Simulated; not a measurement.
# Sb2Au2Na4, r2SCAN: a self-consistent calculation at fixed positions

Program: an electronic-structure code (development build), plane waves with its own PAW datasets. The cell is strained, with displaced atoms. It was generated, and needn't be a real material.

## Input

Lengths are in Å, energies in eV and positions fractional. Keys for the starting density, mixing and convergence are left out.

```yaml
crystal:
  lattice:
    - [4.590056, 3.709191, -0.000917]
    - [4.66121, -3.7965, -0.087647]
    - [0.05575, -0.066991, -5.600374]
  atoms:
    - { symbol: Sb, position: [0.185687, 0.765376, 0.742294] }
    - { symbol: Sb, position: [0.82729, 0.208927, 0.240905] }
    - { symbol: Au, position: [0.480544, 0.508735, 0.993878] }
    - { symbol: Au, position: [0.505027, 0.512766, 0.490802] }
    - { symbol: Na, position: [0.684999, 0.956436, 0.746468] }
    - { symbol: Na, position: [0.35067, 0.034773, 0.243485] }
    - { symbol: Na, position: [0.955851, 0.649683, 0.255824] }
    - { symbol: Na, position: [0.010079, 0.324697, 0.737654] }
kpoints:
  mp_grid: { grid: [3, 3, 3], shift: [0.0, 0.0, 0.5] }
magnetization:
  spin_polarized: false
scf:
  occupations: { method: fermi_dirac }
  lower_state_search: "off"
hamiltonian:
  pseudopotentials: { kind: paw }
  xc: r2scan
basis:
  ecutwfc: 500
```

## Result

- Free energy: -45283.7294 eV per cell, -5660.4662 eV per atom (its zero depends on the PAW datasets)
- Energy extrapolated to zero smearing: -45283.7286 eV per cell
- Valence electrons: 104
- k-points at the start of the run: 14
- Spin: not polarised

Electrons near each atom are the smooth valence density's integral over a sphere (radii in Å: Sb 1.40, Au 1.40, Na 1.40). The spheres may overlap, only waves up to 11 Å⁻¹ are summed, and the values aren't ionic charges.

| Atom | Electrons |
|---|---|
| Sb 1 | 13.34 |
| Sb 2 | 13.22 |
| Au 3 | 17.97 |
| Au 4 | 17.92 |
| Na 5 | 8.25 |
| Na 6 | 8.24 |
| Na 7 | 8.30 |
| Na 8 | 8.29 |

Long-wave Fourier components of the smooth valence density, as the integral over the cell of the density times exp(-iG·r), in electrons:

| h k l | d, Å | Re | Im |
|---|---|---|---|
| 0 1 0 | 5.880 | -21.5 | 2.34 |
| 1 0 0 | 5.775 | -14.1 | 0.66 |
| 0 0 1 | 5.598 | -0.64 | -0.36 |
| 1 1 0 | 4.624 | 32.9 | -0.79 |
| 0 1 1 | 4.118 | -12.2 | -1.92 |
| 1 0 -1 | 4.031 | -10.4 | -2.78 |
| 1 0 1 | 4.008 | 8.83 | -0.46 |
| 0 1 -1 | 3.994 | 13.1 | -0.78 |
| 1 -1 0 | 3.752 | 1.19 | 5.64 |
| 1 1 1 | 3.599 | -4.68 | 4.53 |
| 1 1 -1 | 3.532 | 5.66 | -0.29 |
| 1 -1 -1 | 3.151 | 14.6 | 1.55 |
| 1 -1 1 | 3.084 | -14.6 | 1.44 |
| 0 2 0 | 2.940 | 12.4 | -6.07 |

This state isn't known to be the ground state.
